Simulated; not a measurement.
# Ag2P2Eu2, PBE: a self-consistent calculation at fixed positions

Program: an electronic-structure code (development build), plane waves with its own PAW datasets. The cell matches entry 7209335 of the Crystallography Open Database, at 1.024 times its volume per atom.

## Input

Lengths are in Å, energies in eV and positions fractional. Keys for the starting density, mixing and convergence are left out.

```yaml
crystal:
  lattice:
    - [2.214558, 3.835726, 0.0]
    - [-2.214558, 3.835726, 0.0]
    - [0.0, 0.0, 8.119543]
  atoms:
    - { symbol: Ag, position: [0.3333, 0.3334, 0.75] }
    - { symbol: Ag, position: [0.6666, 0.6667, 0.25] }
    - { symbol: P, position: [0.3333, 0.3334, 0.25] }
    - { symbol: P, position: [0.6666, 0.6667, 0.75] }
    - { symbol: Eu, position: [0.0, 0.0, 0.0] }
    - { symbol: Eu, position: [0.0, 0.0, 0.5] }
kpoints:
  mp_grid: { grid: [5, 5, 3], shift: [0.0, 0.0, 0.5] }
magnetization:
  spin_polarized: false
scf:
  occupations: { method: fermi_dirac }
  lower_state_search: "off"
hamiltonian:
  pseudopotentials: { kind: paw }
  xc: pbe
basis:
  ecutwfc: 420
```

## Result

- Free energy: -34216.5767 eV per cell, -5702.7628 eV per atom (its zero depends on the PAW datasets)
- Energy extrapolated to zero smearing: -34215.6712 eV per cell
- Valence electrons: 82
- k-points at the start of the run: 18
- Spin: not polarised

Electrons near each atom are the smooth valence density's integral over a sphere (radii in Å: Ag 1.40, P 1.39, Eu 1.40). The spheres may overlap, only waves up to 11 Å⁻¹ are summed, and the values aren't ionic charges.

| Atom | Electrons |
|---|---|
| Ag 1 | 18.20 |
| Ag 2 | 18.20 |
| P 3 | 4.47 |
| P 4 | 4.47 |
| Eu 5 | 14.69 |
| Eu 6 | 14.69 |

Long-wave Fourier components of the smooth valence density, as its integral over the cell times exp(-iG·r), in electrons:

| h k l | d, Å | Re | Im |
|---|---|---|---|
| 0 0 2 | 4.060 | -11.8 | 0.00 |
| 0 1 0 | 3.836 | 5.79 | 0.01 |
| 1 0 0 | 3.836 | 5.79 | -0.01 |
| 1 1 0 | 3.836 | 5.80 | 0.00 |
| 0 1 1 | 3.468 | 19.9 | -0.01 |
| 0 1 -1 | 3.468 | -19.9 | 0.01 |
| 1 0 1 | 3.468 | 19.9 | 0.01 |
| 1 0 -1 | 3.468 | -19.9 | -0.01 |
| 1 1 1 | 3.468 | -19.9 | 0.00 |
| 1 1 -1 | 3.468 | 19.9 | 0.00 |
| 0 1 2 | 2.788 | 31.4 | 0.00 |
| 0 1 -2 | 2.788 | 31.4 | 0.00 |
| 1 0 2 | 2.788 | 31.4 | 0.00 |
| 1 0 -2 | 2.788 | 31.4 | 0.00 |

This state isn't known to be the ground state.
